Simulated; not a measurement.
# Ti2O4, r2SCAN: a self-consistent calculation at fixed positions

Program: an electronic-structure code (development build), plane waves with its own PAW datasets. The cell is strained, with displaced atoms. It was generated, and needn't be a real material.

## Input

Lengths are in Å, energies in eV and positions fractional. Keys for the starting density, mixing and convergence are left out.

```yaml
crystal:
  lattice:
    - [-1.75714686, 1.85867743, 4.72849603]
    - [1.92742676, -1.89179194, 4.80934049]
    - [1.76178655, 1.89643163, -4.74165826]
  atoms:
    - { symbol: Ti, position: [0.99287642, 0.00154315, 0.99491269] }
    - { symbol: Ti, position: [0.7557663, 0.24342125, 0.49884402] }
    - { symbol: O, position: [0.18363816, 0.18117608, 0.00431547] }
    - { symbol: O, position: [0.93287579, 0.43512961, 0.50808907] }
    - { symbol: O, position: [0.57499372, 0.0670844, 0.4971319] }
    - { symbol: O, position: [0.82934878, 0.82272013, 0.00359558] }
kpoints:
  mp_grid: { grid: [5, 5, 7], shift: [0.5, 0.5, 0.5] }
magnetization:
  spin_polarized: false
scf:
  occupations: { method: fermi_dirac }
  lower_state_search: "off"
hamiltonian:
  pseudopotentials: { kind: paw }
  xc: r2scan
basis:
  ecutwfc: 500
```

## Result

- Free energy: -7288.2362 eV per cell, -1214.7060 eV per atom (its zero depends on the PAW datasets)
- Energy extrapolated to zero smearing: -7288.2362 eV per cell
- Valence electrons: 48
- k-points at the start of the run: 88
- Spin: not polarised

Electrons near each atom are the smooth valence density's integral over a sphere (radii in Å: Ti 1.40, O 0.95). The spheres may overlap, only waves up to 11 Å⁻¹ are summed, and the values aren't ionic charges.

| Atom | Electrons |
|---|---|
| Ti 1 | 13.09 |
| Ti 2 | 13.02 |
| O 3 | 5.93 |
| O 4 | 5.96 |
| O 5 | 5.95 |
| O 6 | 5.98 |

Long-wave Fourier components of the smooth valence density, as its integral over the cell times exp(-iG·r), in electrons:

| h k l | d, Å | Re | Im |
|---|---|---|---|
| 1 1 -1 | 4.766 | 0.09 | 0.12 |
| 0 1 -1 | 3.502 | 11.9 | 11.9 |
| 1 0 0 | 3.485 | 12.7 | 12.3 |
| 0 1 0 | 3.482 | 12.5 | -12.0 |
| 1 0 -1 | 3.398 | 11.7 | -12.3 |
| 0 0 1 | 2.635 | 0.00 | 0.06 |
| 1 -1 0 | 2.627 | 0.01 | 0.79 |
| 1 2 -1 | 2.451 | -2.05 | -1.30 |
| 1 2 -2 | 2.434 | -1.41 | 1.52 |
| 2 1 -1 | 2.417 | -1.55 | 2.41 |
| 2 2 -2 | 2.383 | 8.15 | 0.16 |
| 2 1 -2 | 2.365 | -1.52 | -1.23 |
| 0 2 -1 | 2.332 | 2.00 | 0.13 |
| 1 1 0 | 2.326 | 2.08 | 0.63 |

This state isn't known to be the ground state.
